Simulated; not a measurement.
# Li2Rh2Sn8, BLYP: a self-consistent calculation at fixed positions

Program: an electronic-structure code (development build), plane waves with its own PAW datasets. The cell matches entry 1536690 of the Crystallography Open Database, at 1.025 times its volume per atom.

## Input

Lengths are in Å, energies in eV and positions fractional. Keys for the starting density, mixing and convergence are left out.

```yaml
crystal:
  lattice:
    - [0.0, 6.642489, 0.0]
    - [6.642489, 0.0, 0.0]
    - [3.321244, 3.321244, -5.729604]
  atoms:
    - { symbol: Li, position: [0.0, 0.0, 0.0] }
    - { symbol: Li, position: [0.5, 0.5, 0.0] }
    - { symbol: Rh, position: [0.25, 0.25, 0.5] }
    - { symbol: Rh, position: [0.75, 0.75, 0.5] }
    - { symbol: Sn, position: [0.70492, 0.52566, 0.26942] }
    - { symbol: Sn, position: [0.52566, 0.02566, 0.26942] }
    - { symbol: Sn, position: [0.02566, 0.20492, 0.26942] }
    - { symbol: Sn, position: [0.20492, 0.70492, 0.26942] }
    - { symbol: Sn, position: [0.79508, 0.29508, 0.73058] }
    - { symbol: Sn, position: [0.97434, 0.79508, 0.73058] }
    - { symbol: Sn, position: [0.47434, 0.97434, 0.73058] }
    - { symbol: Sn, position: [0.29508, 0.47434, 0.73058] }
kpoints:
  mp_grid: { grid: [3, 3, 3], shift: [0.0, 0.0, 0.0] }
magnetization:
  spin_polarized: false
scf:
  occupations: { method: fermi_dirac }
  lower_state_search: "off"
hamiltonian:
  pseudopotentials: { kind: paw }
  xc: blyp
basis:
  ecutwfc: 420
```

## Result

- Free energy: -61571.5557 eV per cell, -5130.9630 eV per atom (its zero depends on the PAW datasets)
- Energy extrapolated to zero smearing: -61571.5178 eV per cell
- Valence electrons: 152
- k-points at the start of the run: 6
- Spin: not polarised

Electrons near each atom are the smooth valence density's integral over a sphere (radii in Å: Li 1.40, Rh 1.40, Sn 1.40). The spheres may overlap, only waves up to 11 Å⁻¹ are summed, and the values aren't ionic charges.

| Atom | Electrons |
|---|---|
| Li 1 | 2.79 |
| Li 2 | 2.79 |
| Rh 3 | 16.31 |
| Rh 4 | 16.31 |
| Sn 5 | 12.30 |
| Sn 6 | 12.30 |
| Sn 7 | 12.30 |
| Sn 8 | 12.30 |
| Sn 9 | 12.30 |
| Sn 10 | 12.30 |
| Sn 11 | 12.30 |
| Sn 12 | 12.30 |

Long-wave Fourier components of the smooth valence density, as its integral over the cell times exp(-iG·r), in electrons:

| h k l | d, Å | Re | Im |
|---|---|---|---|
| 0 0 1 | 5.730 | -36.2 | 0.00 |
| 1 -1 0 | 4.697 | 7.80 | 0.00 |
| 1 1 1 | 4.697 | 7.80 | 0.00 |
| 1 1 2 | 3.632 | -18.0 | 0.00 |
| 1 1 0 | 3.632 | -18.0 | 0.00 |
| 1 -1 1 | 3.632 | -18.0 | 0.00 |
| 1 -1 -1 | 3.632 | -18.0 | 0.00 |
| 0 2 1 | 3.321 | -3.15 | 0.00 |
| 2 0 1 | 3.321 | -3.15 | 0.00 |
| 1 2 2 | 2.876 | 31.9 | 0.00 |
| 1 -2 0 | 2.876 | -31.9 | 0.00 |
| 1 -2 -1 | 2.876 | -31.9 | 0.00 |
| 2 1 2 | 2.876 | -31.9 | 0.00 |
| 2 -1 0 | 2.876 | 31.9 | 0.00 |

This state isn't known to be the ground state.
